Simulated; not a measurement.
# Cu6S4K2Ni, PBE: a self-consistent calculation at fixed positions

Program: an electronic-structure code (development build), plane waves with its own PAW datasets. The cell is a crystal's, with a point defect. It was generated, and needn't be a real material.

## Input

Lengths are in Å, energies in eV and positions fractional. Keys for the starting density, mixing and convergence are left out.

```yaml
crystal:
  lattice:
    - [0.002408, 4.024254, -0.003044]
    - [7.589106, -2.007619, 0.013842]
    - [3.340066, 0.007779, -7.709651]
  atoms:
    - { symbol: Cu, position: [0.061582, 0.125353, 0.594705] }
    - { symbol: Cu, position: [0.941924, 0.881457, 0.397618] }
    - { symbol: S, position: [0.192508, 0.3849, 0.320207] }
    - { symbol: S, position: [0.809221, 0.602612, 0.686196] }
    - { symbol: Cu, position: [0.688749, 0.376051, 0.573013] }
    - { symbol: Cu, position: [0.307084, 0.623132, 0.424543] }
    - { symbol: K, position: [0.136842, 0.268494, 0.955903] }
    - { symbol: K, position: [0.867976, 0.729428, 0.044456] }
    - { symbol: Cu, position: [0.595517, 0.195074, 0.354356] }
    - { symbol: Cu, position: [0.401988, 0.808529, 0.64118] }
    - { symbol: S, position: [0.525267, 0.042167, 0.758852] }
    - { symbol: S, position: [0.476556, 0.958279, 0.237213] }
    - { symbol: Ni, position: [0.935335, 0.840208, 0.671677] }
kpoints:
  mp_grid: { grid: [5, 3, 3], shift: [0.5, 0.0, 0.0] }
magnetization:
  spin_polarized: false
scf:
  occupations: { method: fermi_dirac }
  lower_state_search: "off"
hamiltonian:
  pseudopotentials: { kind: paw }
  xc: pbe
basis:
  ecutwfc: 420
```

## Result

- Free energy: -52275.0797 eV per cell, -4021.1600 eV per atom (its zero depends on the PAW datasets)
- Energy extrapolated to zero smearing: -52275.0744 eV per cell
- Valence electrons: 174
- k-points at the start of the run: 23
- Spin: not polarised

Electrons near each atom are the smooth valence density's integral over a sphere (radii in Å: Cu 1.40, S 1.32, K 1.40, Ni 1.38). The spheres may overlap, only waves up to 11 Å⁻¹ are summed, and the values aren't ionic charges.

| Atom | Electrons |
|---|---|
| Cu 1 | 19.04 |
| Cu 2 | 18.72 |
| S 3 | 5.36 |
| S 4 | 6.28 |
| Cu 5 | 18.53 |
| Cu 6 | 18.48 |
| K 7 | 7.83 |
| K 8 | 7.85 |
| Cu 9 | 18.47 |
| Cu 10 | 19.28 |
| S 11 | 5.39 |
| S 12 | 5.40 |
| Ni 13 | 19.58 |

Long-wave Fourier components of the smooth valence density, as its integral over the cell times exp(-iG·r), in electrons:

| h k l | d, Å | Re | Im |
|---|---|---|---|
| 0 0 1 | 7.715 | -80.9 | 13.9 |
| 0 1 0 | 6.970 | 22.0 | 13.3 |
| 0 1 1 | 6.644 | -20.3 | 1.42 |
| 0 1 -1 | 4.380 | 3.50 | -12.2 |
| 0 1 2 | 4.141 | -6.58 | -14.8 |
| 1 0 0 | 3.867 | 9.18 | 5.19 |
| 1 -1 0 | 3.866 | 6.19 | -9.08 |
| 0 0 2 | 3.857 | 11.8 | -12.0 |
| 0 2 1 | 3.788 | -9.90 | -12.4 |
| 1 0 1 | 3.622 | -0.15 | 9.59 |
| 1 -1 -1 | 3.617 | 0.01 | -6.48 |
| 0 2 0 | 3.485 | -31.8 | 13.7 |
| 0 2 2 | 3.322 | 14.7 | -2.02 |
| 1 -1 1 | 3.315 | 6.51 | 13.3 |

This state isn't known to be the ground state.
